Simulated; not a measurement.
# Mg2Li4Pb2, r2SCAN: a self-consistent calculation at fixed positions

Program: an electronic-structure code (development build), plane waves with its own PAW datasets. The cell is a crystal's, with a point defect. It was generated, and needn't be a real material.

## Input

Lengths are in Å, energies in eV and positions fractional. Keys for the starting density, mixing and convergence are left out.

```yaml
crystal:
  lattice:
    - [-3.463652, -0.016928, 3.420926]
    - [3.406338, -0.02584, 3.363612]
    - [-0.008912, 6.781664, -0.042768]
  atoms:
    - { symbol: Mg, position: [0.027141, 0.002811, 0.989015] }
    - { symbol: Li, position: [0.503608, 0.494838, 0.484434] }
    - { symbol: Pb, position: [0.983801, 0.986602, 0.480872] }
    - { symbol: Pb, position: [0.494276, 0.470217, 0.011249] }
    - { symbol: Li, position: [0.027057, 0.50898, 0.26657] }
    - { symbol: Li, position: [0.483631, 0.00543, 0.765942] }
    - { symbol: Li, position: [0.010948, 0.497368, 0.733666] }
    - { symbol: Mg, position: [0.47674, 0.964127, 0.265936] }
kpoints:
  mp_grid: { grid: [4, 4, 3], shift: [0.0, 0.0, 0.5] }
magnetization:
  spin_polarized: false
scf:
  occupations: { method: fermi_dirac }
  lower_state_search: "off"
hamiltonian:
  pseudopotentials: { kind: paw }
  xc: r2scan
basis:
  ecutwfc: 500
```

## Result

- Free energy: -28517.1498 eV per cell, -3564.6437 eV per atom (its zero depends on the PAW datasets)
- Energy extrapolated to zero smearing: -28517.1176 eV per cell
- Valence electrons: 60
- k-points at the start of the run: 26
- Spin: not polarised

Electrons near each atom are the smooth valence density's integral over a sphere (radii in Å: Mg 1.40, Li 1.40, Pb 1.40). The spheres may overlap, only waves up to 11 Å⁻¹ are summed, and the values aren't ionic charges.

| Atom | Electrons |
|---|---|
| Mg 1 | 8.81 |
| Li 2 | 2.52 |
| Pb 3 | 12.21 |
| Pb 4 | 12.18 |
| Li 5 | 2.74 |
| Li 6 | 2.65 |
| Li 7 | 2.62 |
| Mg 8 | 8.99 |

Long-wave Fourier components of the smooth valence density, as the integral over the cell of the density times exp(-iG·r), in electrons:

| h k l | d, Å | Re | Im |
|---|---|---|---|
| 0 0 1 | 6.781 | 5.34 | -8.42 |
| 1 0 0 | 4.868 | -0.05 | -2.72 |
| 0 1 0 | 4.787 | 12.1 | 0.58 |
| 1 0 -1 | 3.968 | -8.23 | -8.55 |
| 1 0 1 | 3.941 | -10.1 | 3.40 |
| 0 1 -1 | 3.931 | -11.0 | 2.40 |
| 0 1 1 | 3.891 | -6.98 | -8.05 |
| 1 -1 0 | 3.435 | 13.0 | -1.69 |
| 1 1 0 | 3.392 | 13.1 | -0.24 |
| 0 0 2 | 3.391 | 12.7 | 4.16 |
| 1 -1 1 | 3.067 | 6.93 | 1.66 |
| 1 -1 -1 | 3.061 | 5.19 | -6.48 |
| 1 1 -1 | 3.049 | 7.73 | -4.44 |
| 1 1 1 | 3.018 | 4.22 | 2.68 |

This state isn't known to be the ground state.
